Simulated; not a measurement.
# Y8Pd16Si16, PBE: a self-consistent calculation at fixed positions

Program: an electronic-structure code (development build), plane waves with its own PAW datasets. The cell is a slab in vacuum. It was generated, and needn't be a real material.

## Input

Lengths are in Å, energies in eV and positions fractional. Keys for the starting density, mixing and convergence are left out.

```yaml
crystal:
  lattice:
    - [4.127531, 0.0, 0.0]
    - [2.083666, 5.328807, 0.0]
    - [0.0, 0.0, 46.54657072]
  atoms:
    - { symbol: "Y", position: [0.861576, 0.258325, 0.24395902] }
    - { symbol: "Y", position: [0.707822, 0.569645, 0.32557333] }
    - { symbol: "Y", position: [0.58237, 0.87542, 0.40877834] }
    - { symbol: "Y", position: [0.426018, 0.156743, 0.49152624] }
    - { symbol: "Y", position: [0.250021, 0.466143, 0.57193876] }
    - { symbol: "Y", position: [0.111157, 0.759232, 0.65180477] }
    - { symbol: "Y", position: [0.972168, 0.061633, 0.73361631] }
    - { symbol: "Y", position: [0.810558, 0.37099, 0.81738719] }
    - { symbol: Pd, position: [0.724977, 0.537465, 0.18261281] }
    - { symbol: Pd, position: [0.591666, 0.825114, 0.26648507] }
    - { symbol: Pd, position: [0.437365, 0.134269, 0.34641467] }
    - { symbol: Pd, position: [0.292535, 0.433411, 0.42997727] }
    - { symbol: Pd, position: [0.144219, 0.73262, 0.51105889] }
    - { symbol: Pd, position: [0.957842, 0.041129, 0.58958119] }
    - { symbol: Pd, position: [0.83705, 0.313272, 0.67288205] }
    - { symbol: Pd, position: [0.669754, 0.630257, 0.75382358] }
    - { symbol: Pd, position: [0.179469, 0.666602, 0.22466322] }
    - { symbol: Pd, position: [0.014792, 0.979568, 0.30500939] }
    - { symbol: Pd, position: [0.850467, 0.300233, 0.3853657] }
    - { symbol: Pd, position: [0.72264, 0.592703, 0.47018906] }
    - { symbol: Pd, position: [0.52877, 0.898365, 0.54829572] }
    - { symbol: Pd, position: [0.406917, 0.181306, 0.63192283] }
    - { symbol: Pd, position: [0.26092, 0.488255, 0.71225518] }
    - { symbol: Pd, position: [0.129705, 0.775916, 0.79405565] }
    - { symbol: Si, position: [0.319218, 0.320056, 0.19582228] }
    - { symbol: Si, position: [0.180739, 0.615956, 0.27454549] }
    - { symbol: Si, position: [0.011006, 0.924244, 0.35535708] }
    - { symbol: Si, position: [0.874103, 0.252835, 0.43682117] }
    - { symbol: Si, position: [0.735212, 0.527339, 0.51745211] }
    - { symbol: Si, position: [0.588697, 0.814862, 0.60068754] }
    - { symbol: Si, position: [0.444914, 0.115609, 0.68329535] }
    - { symbol: Si, position: [0.265623, 0.431685, 0.76367101] }
    - { symbol: Si, position: [0.531715, 0.899854, 0.2151531] }
    - { symbol: Si, position: [0.413206, 0.182795, 0.29563659] }
    - { symbol: Si, position: [0.220686, 0.517449, 0.37592839] }
    - { symbol: Si, position: [0.107591, 0.793245, 0.45686808] }
    - { symbol: Si, position: [0.97445, 0.092824, 0.54013668] }
    - { symbol: Si, position: [0.794464, 0.38034, 0.62035659] }
    - { symbol: Si, position: [0.635644, 0.684238, 0.70221882] }
    - { symbol: Si, position: [0.466675, 0.996848, 0.78387921] }
kpoints:
  mp_grid: { grid: [5, 4, 1], shift: [0.0, 0.5, 0.0] }
magnetization:
  spin_polarized: false
scf:
  occupations: { method: cold, width: 0.049 }
  lower_state_search: "off"
hamiltonian:
  pseudopotentials: { kind: paw }
  xc: pbe
efield:
  axis: 3
  dipole_correction: true
basis:
  ecutwfc: 420
```

## Result

- Free energy: -152557.6739 eV per cell, -3813.9418 eV per atom (its zero depends on the PAW datasets)
- Energy extrapolated to zero smearing: -152557.6755 eV per cell
- Valence electrons: 440
- k-points at the start of the run: 10
- Spin: not polarised

Electrons near each atom are the smooth valence density's integral over a sphere (radii in Å: Y 1.40, Pd 1.40, Si 1.40). The spheres may overlap, only waves up to 11 Å⁻¹ are summed, and the values aren't ionic charges.

| Atom | Electrons |
|---|---|
| Y 1 | 8.85 |
| Y 2 | 8.86 |
| Y 3 | 8.84 |
| Y 4 | 8.85 |
| Y 5 | 8.85 |
| Y 6 | 8.83 |
| Y 7 | 8.84 |
| Y 8 | 8.69 |
| Pd 9 | 17.30 |
| Pd 10 | 17.73 |
| Pd 11 | 17.69 |
| Pd 12 | 17.76 |
| Pd 13 | 17.72 |
| Pd 14 | 17.73 |
| Pd 15 | 17.69 |
| Pd 16 | 17.70 |
| Pd 17 | 17.69 |
| Pd 18 | 17.73 |
| Pd 19 | 17.64 |
| Pd 20 | 17.77 |
| Pd 21 | 17.74 |
| Pd 22 | 17.68 |
| Pd 23 | 17.72 |
| Pd 24 | 17.55 |
| Si 25 | 3.57 |
| Si 26 | 3.87 |
| Si 27 | 3.88 |
| Si 28 | 3.88 |
| Si 29 | 3.97 |
| Si 30 | 3.68 |
| Si 31 | 3.84 |
| Si 32 | 3.85 |
| Si 33 | 3.63 |
| Si 34 | 3.86 |
| Si 35 | 3.71 |
| Si 36 | 3.75 |
| Si 37 | 4.04 |
| Si 38 | 3.84 |
| Si 39 | 3.85 |
| Si 40 | 3.61 |

Long-wave Fourier components of the smooth valence density, as its integral over the cell times exp(-iG·r), in electrons:

| h k l | d, Å | Re | Im |
|---|---|---|---|
| 0 0 1 | 46.547 | -190 | -3.17 |
| 0 0 2 | 23.273 | -86.1 | -3.77 |
| 0 0 3 | 15.515 | 9.19 | 2.42 |
| 0 0 4 | 11.637 | 50.1 | 1.11 |
| 0 0 5 | 9.309 | 24.1 | 4.29 |
| 0 0 6 | 7.758 | -5.38 | -2.16 |
| 0 0 7 | 6.649 | -25.1 | -1.97 |
| 0 0 8 | 5.818 | -13.3 | -2.84 |
| 0 1 0 | 5.329 | -21.9 | 17.4 |
| 0 1 1 | 5.294 | -3.62 | 4.88 |
| 0 1 -1 | 5.294 | -20.0 | 16.3 |
| 0 1 2 | 5.194 | 15.0 | -11.1 |
| 0 1 -2 | 5.194 | 15.0 | -11.3 |
| 0 0 9 | 5.172 | 6.55 | 1.18 |

This state isn't known to be the ground state.
